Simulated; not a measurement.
# Zn2O2HgP2, a composed functional: a self-consistent calculation at fixed positions

Program: an electronic-structure code (development build), plane waves with its own PAW datasets. The cell is a known structure type with other elements put in, at an estimated volume. It was generated, and needn't be a real material.

## Input

Lengths are in Å, energies in eV and positions fractional. Keys for the starting density, mixing and convergence are left out.

```yaml
crystal:
  lattice:
    - [2.555034, 4.425447, 0.0]
    - [-2.555034, 4.425447, 0.0]
    - [0.0, 0.0, 7.566451]
  atoms:
    - { symbol: Zn, position: [0.6667, 0.6666, 0.7] }
    - { symbol: Zn, position: [0.3333, 0.3334, 0.3] }
    - { symbol: O, position: [0.6667, 0.6666, 0.45] }
    - { symbol: O, position: [0.3333, 0.3334, 0.55] }
    - { symbol: Hg, position: [0.0, 0.0, 0.0] }
    - { symbol: P, position: [0.6667, 0.6666, 0.25] }
    - { symbol: P, position: [0.3333, 0.3334, 0.75] }
kpoints:
  mp_grid: { grid: [2, 2, 1], shift: [0, 0, 0] }
magnetization:
  spin_polarized: false
scf:
  occupations: { method: fermi_dirac }
hamiltonian:
  pseudopotentials: { kind: paw }
  xc: { preset: r2scan0, exx: 0.17 }
basis:
  ecutwfc: 500
```

## Result

The hybrid ran on the mesh above. Its free energy and density were then corrected to a 4×4×3 mesh, by adding the change that an r2SCAN run showed between the two meshes.

- Free energy: -23125.0463 eV per cell, -3303.5780 eV per atom (its zero depends on the PAW datasets)
- Valence electrons: 66
- k-points at the start of the run: 3
- Spin: not polarised

Electrons near each atom are the smooth valence density's integral over a sphere (radii in Å: Zn 1.40, O 0.95, Hg 1.40, P 1.39). The spheres may overlap, only waves up to 11 Å⁻¹ are summed, and the values aren't ionic charges.

| Atom | Electrons |
|---|---|
| Zn 1 | 11.08 |
| Zn 2 | 11.08 |
| O 3 | 5.93 |
| O 4 | 5.93 |
| Hg 5 | 18.44 |
| P 6 | 5.44 |
| P 7 | 5.44 |

Long-wave Fourier components of the smooth valence density, as its integral over the cell times exp(-iG·r), in electrons:

| h k l | d, Å | Re | Im |
|---|---|---|---|
| 0 0 1 | 7.566 | 0.74 | 0.00 |
| 0 1 0 | 4.425 | -2.24 | 0.00 |
| 1 0 0 | 4.425 | -2.25 | 0.00 |
| 1 1 0 | 4.425 | -2.25 | 0.00 |
| 0 1 1 | 3.820 | 13.9 | 0.00 |
| 0 1 -1 | 3.820 | 31.0 | 0.00 |
| 1 0 1 | 3.820 | 13.9 | 0.00 |
| 1 0 -1 | 3.820 | 30.9 | 0.00 |
| 1 1 1 | 3.820 | 30.9 | 0.00 |
| 1 1 -1 | 3.820 | 13.9 | 0.00 |
| 0 0 2 | 3.783 | 2.71 | 0.00 |
| 0 1 2 | 2.876 | 20.6 | 0.00 |
| 0 1 -2 | 2.876 | 12.8 | 0.00 |
| 1 0 2 | 2.876 | 20.6 | 0.00 |

This state isn't known to be the ground state.
